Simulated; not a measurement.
# Mn2Cr4S8, PBE: a self-consistent calculation at fixed positions

Program: an electronic-structure code (development build), plane waves with its own PAW datasets. The cell is a known structure type with other elements put in, then strained and with its atoms displaced. It was generated, and needn't be a real material.

## Input

Lengths are in Å, energies in eV and positions fractional. Keys for the starting density, mixing and convergence are left out.

```yaml
crystal:
  lattice:
    - [0.000456, 5.258508, 5.1886]
    - [5.221976, 0.028518, 5.160538]
    - [5.256787, 5.265257, -0.006293]
  atoms:
    - { symbol: Mn, position: [0.980311, 0.993223, 0.991443] }
    - { symbol: Mn, position: [0.282429, 0.237194, 0.209771] }
    - { symbol: Cr, position: [0.599925, 0.621875, 0.624806] }
    - { symbol: Cr, position: [0.159646, 0.649452, 0.563831] }
    - { symbol: Cr, position: [0.59648, 0.635168, 0.132325] }
    - { symbol: Cr, position: [0.605788, 0.107478, 0.649717] }
    - { symbol: S, position: [0.390616, 0.409624, 0.400039] }
    - { symbol: S, position: [0.437479, 0.862952, 0.827587] }
    - { symbol: S, position: [0.413968, 0.344995, 0.860537] }
    - { symbol: S, position: [0.851723, 0.383235, 0.881088] }
    - { symbol: S, position: [0.806218, 0.406931, 0.395585] }
    - { symbol: S, position: [0.879172, 0.829446, 0.854413] }
    - { symbol: S, position: [0.391872, 0.821063, 0.378153] }
    - { symbol: S, position: [0.873395, 0.866008, 0.404449] }
kpoints:
  mp_grid: { grid: [3, 3, 3], shift: [0.5, 0.5, 0.5] }
magnetization:
  spin_polarized: false
scf:
  occupations: { method: fermi_dirac }
  lower_state_search: "off"
hamiltonian:
  pseudopotentials: { kind: paw }
  xc: pbe
basis:
  ecutwfc: 420
```

## Result

- Free energy: -28523.2439 eV per cell, -2037.3746 eV per atom (its zero depends on the PAW datasets)
- Energy extrapolated to zero smearing: -28522.6893 eV per cell
- Valence electrons: 134
- k-points at the start of the run: 14
- Spin: not polarised

Electrons near each atom are the smooth valence density's integral over a sphere (radii in Å: Mn 1.40, Cr 1.40, S 1.32). The spheres may overlap, only waves up to 11 Å⁻¹ are summed, and the values aren't ionic charges.

| Atom | Electrons |
|---|---|
| Mn 1 | 14.09 |
| Mn 2 | 14.20 |
| Cr 3 | 13.31 |
| Cr 4 | 13.65 |
| Cr 5 | 13.41 |
| Cr 6 | 13.42 |
| S 7 | 5.49 |
| S 8 | 5.44 |
| S 9 | 5.47 |
| S 10 | 5.19 |
| S 11 | 5.27 |
| S 12 | 5.29 |
| S 13 | 5.60 |
| S 14 | 5.26 |

Long-wave Fourier components of the smooth valence density, as the integral over the cell of the density times exp(-iG·r), in electrons:

| h k l | d, Å | Re | Im |
|---|---|---|---|
| 0 0 1 | 6.047 | -5.76 | 5.45 |
| 1 1 1 | 6.037 | -10.9 | -5.59 |
| 1 0 0 | 6.037 | -17.4 | 4.97 |
| 0 1 0 | 5.994 | -3.99 | 10.7 |
| 1 0 1 | 5.247 | -2.09 | 1.66 |
| 0 1 1 | 5.239 | 6.89 | -3.64 |
| 1 1 0 | 5.178 | 6.33 | 2.95 |
| 1 1 2 | 3.720 | 22.2 | 11.2 |
| 1 -1 0 | 3.695 | 23.0 | 0.31 |
| 1 0 -1 | 3.695 | 24.8 | 4.69 |
| 2 1 1 | 3.693 | 23.9 | 6.60 |
| 0 1 -1 | 3.678 | 21.9 | -13.1 |
| 1 2 1 | 3.671 | 24.5 | -1.48 |
| 2 1 2 | 3.168 | 29.8 | -16.0 |

This state isn't known to be the ground state. Spin polarisation was switched off, and a magnetic state may lie much lower.
